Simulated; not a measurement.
# Mn6Ga2, PBE: a self-consistent calculation at fixed positions

Program: an electronic-structure code (development build), plane waves with its own PAW datasets. The cell is a known structure type with other elements put in, at an estimated volume. It was generated, and needn't be a real material.

## Input

Lengths are in Å, energies in eV and positions fractional. Keys for the starting density, mixing and convergence are left out.

```yaml
crystal:
  lattice:
    - [4.782409, 0.0, 0.0]
    - [0.0, 4.782409, 0.0]
    - [0.0, 0.0, 4.782409]
  atoms:
    - { symbol: Mn, position: [0.25, 0.0, 0.5] }
    - { symbol: Mn, position: [0.5, 0.75, 0.0] }
    - { symbol: Mn, position: [0.75, 0.0, 0.5] }
    - { symbol: Mn, position: [0.5, 0.25, 0.0] }
    - { symbol: Mn, position: [0.0, 0.5, 0.75] }
    - { symbol: Mn, position: [0.0, 0.5, 0.25] }
    - { symbol: Ga, position: [0.0, 0.0, 0.0] }
    - { symbol: Ga, position: [0.5, 0.5, 0.5] }
kpoints:
  mp_grid: { grid: [4, 4, 4], shift: [0.5, 0.5, 0.5] }
magnetization:
  spin_polarized: false
scf:
  occupations: { method: fermi_dirac }
  lower_state_search: "off"
hamiltonian:
  pseudopotentials: { kind: paw }
  xc: pbe
basis:
  ecutwfc: 420
```

## Result

- Free energy: -30957.3341 eV per cell, -3869.6668 eV per atom (its zero depends on the PAW datasets)
- Energy extrapolated to zero smearing: -30957.0704 eV per cell
- Valence electrons: 116
- k-points at the start of the run: 4
- Spin: not polarised

Electrons near each atom are the smooth valence density's integral over a sphere (radii in Å: Mn 1.40, Ga 1.40). The spheres may overlap, only waves up to 11 Å⁻¹ are summed, and the values aren't ionic charges.

| Atom | Electrons |
|---|---|
| Mn 1 | 14.62 |
| Mn 2 | 14.62 |
| Mn 3 | 14.62 |
| Mn 4 | 14.62 |
| Mn 5 | 14.62 |
| Mn 6 | 14.62 |
| Ga 7 | 12.38 |
| Ga 8 | 12.38 |

Long-wave Fourier components of the smooth valence density, as the integral over the cell of the density times exp(-iG·r), in electrons:

| h k l | d, Å | Re | Im |
|---|---|---|---|
| 0 1 1 | 3.382 | -2.95 | 0.00 |
| 0 1 -1 | 3.382 | -2.95 | 0.00 |
| 1 0 1 | 3.382 | -2.95 | 0.00 |
| 1 0 -1 | 3.382 | -2.95 | 0.00 |
| 1 1 0 | 3.382 | -2.95 | 0.00 |
| 1 -1 0 | 3.382 | -2.95 | 0.00 |
| 0 0 2 | 2.391 | 33.4 | 0.00 |
| 0 2 0 | 2.391 | 33.4 | 0.00 |
| 2 0 0 | 2.391 | 33.4 | 0.00 |
| 0 1 2 | 2.139 | 31.8 | 0.00 |
| 0 1 -2 | 2.139 | 31.8 | 0.00 |
| 0 2 1 | 2.139 | -31.8 | 0.00 |
| 0 2 -1 | 2.139 | -31.8 | 0.00 |
| 1 0 2 | 2.139 | -31.8 | 0.00 |

This state isn't known to be the ground state. Spin polarisation was switched off, and a magnetic state may lie much lower.
